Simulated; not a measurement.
# Ba4Ag4N8, r2SCAN: a self-consistent calculation at fixed positions

Program: an electronic-structure code (development build), plane waves with its own PAW datasets. The cell is a known structure type with other elements put in, at an estimated volume. It was generated, and needn't be a real material.

## Input

Lengths are in Å, energies in eV and positions fractional. Keys for the starting density, mixing and convergence are left out.

```yaml
crystal:
  lattice:
    - [5.71235, 0.0, 0.0]
    - [2.856175, -5.789454, 0.0]
    - [0.0, 0.0, -7.730926]
  atoms:
    - { symbol: Ba, position: [0.33556, 0.32888, 0.93477] }
    - { symbol: Ba, position: [0.16444, 0.67112, 0.43477] }
    - { symbol: Ba, position: [0.66444, 0.67112, 0.06523] }
    - { symbol: Ba, position: [0.83556, 0.32888, 0.56523] }
    - { symbol: Ag, position: [0.04941, 0.90118, 0.85955] }
    - { symbol: Ag, position: [0.45059, 0.09882, 0.35955] }
    - { symbol: Ag, position: [0.95059, 0.09882, 0.14045] }
    - { symbol: Ag, position: [0.54941, 0.90118, 0.64045] }
    - { symbol: "N", position: [0.3981, 0.2038, 0.5808] }
    - { symbol: "N", position: [0.1019, 0.7962, 0.0808] }
    - { symbol: "N", position: [0.6019, 0.7962, 0.4192] }
    - { symbol: "N", position: [0.8981, 0.2038, 0.9192] }
    - { symbol: "N", position: [0.34777, 0.80446, 0.75] }
    - { symbol: "N", position: [0.15223, 0.19554, 0.25] }
    - { symbol: "N", position: [0.65223, 0.19554, 0.25] }
    - { symbol: "N", position: [0.84777, 0.80446, 0.75] }
kpoints:
  mp_grid: { grid: [4, 3, 3], shift: [0.5, 0.0, 0.5] }
magnetization:
  spin_polarized: false
scf:
  occupations: { method: fermi_dirac, width: 0.0119 }
  lower_state_search: "off"
hamiltonian:
  pseudopotentials: { kind: paw }
  xc: r2scan
basis:
  ecutwfc: 500
```

## Result

- Free energy: -57326.4544 eV per cell, -3582.9034 eV per atom (its zero depends on the PAW datasets)
- Energy extrapolated to zero smearing: -57326.4544 eV per cell
- Valence electrons: 156
- k-points at the start of the run: 12
- Spin: not polarised

Electrons near each atom are the smooth valence density's integral over a sphere (radii in Å: Ba 1.40, Ag 1.40, N 1.02). The spheres may overlap, only waves up to 11 Å⁻¹ are summed, and the values aren't ionic charges.

| Atom | Electrons |
|---|---|
| Ba 1 | 7.40 |
| Ba 2 | 7.40 |
| Ba 3 | 7.40 |
| Ba 4 | 7.40 |
| Ag 5 | 20.21 |
| Ag 6 | 20.21 |
| Ag 7 | 20.21 |
| Ag 8 | 20.21 |
| N 9 | 5.14 |
| N 10 | 5.14 |
| N 11 | 5.14 |
| N 12 | 5.14 |
| N 13 | 5.25 |
| N 14 | 5.25 |
| N 15 | 5.25 |
| N 16 | 5.25 |

Long-wave Fourier components of the smooth valence density, as its integral over the cell times exp(-iG·r), in electrons:

| h k l | d, Å | Re | Im |
|---|---|---|---|
| 0 1 0 | 5.790 | 52.0 | 0.00 |
| 0 1 1 | 4.634 | -27.8 | 0.00 |
| 0 1 -1 | 4.634 | 27.8 | 0.00 |
| 1 0 1 | 4.270 | 38.1 | 0.00 |
| 1 0 -1 | 4.270 | 38.1 | 0.00 |
| 1 1 1 | 4.270 | 38.1 | 0.00 |
| 1 1 -1 | 4.270 | 38.1 | 0.00 |
| 0 0 2 | 3.865 | -5.45 | 0.00 |
| 0 1 2 | 3.215 | -16.1 | 0.00 |
| 0 1 -2 | 3.215 | -16.1 | 0.00 |
| 1 0 2 | 3.086 | 16.7 | 0.00 |
| 1 0 -2 | 3.086 | -16.7 | 0.00 |
| 1 1 2 | 3.086 | -16.7 | 0.00 |
| 1 1 -2 | 3.086 | 16.7 | 0.00 |

This state isn't known to be the ground state.
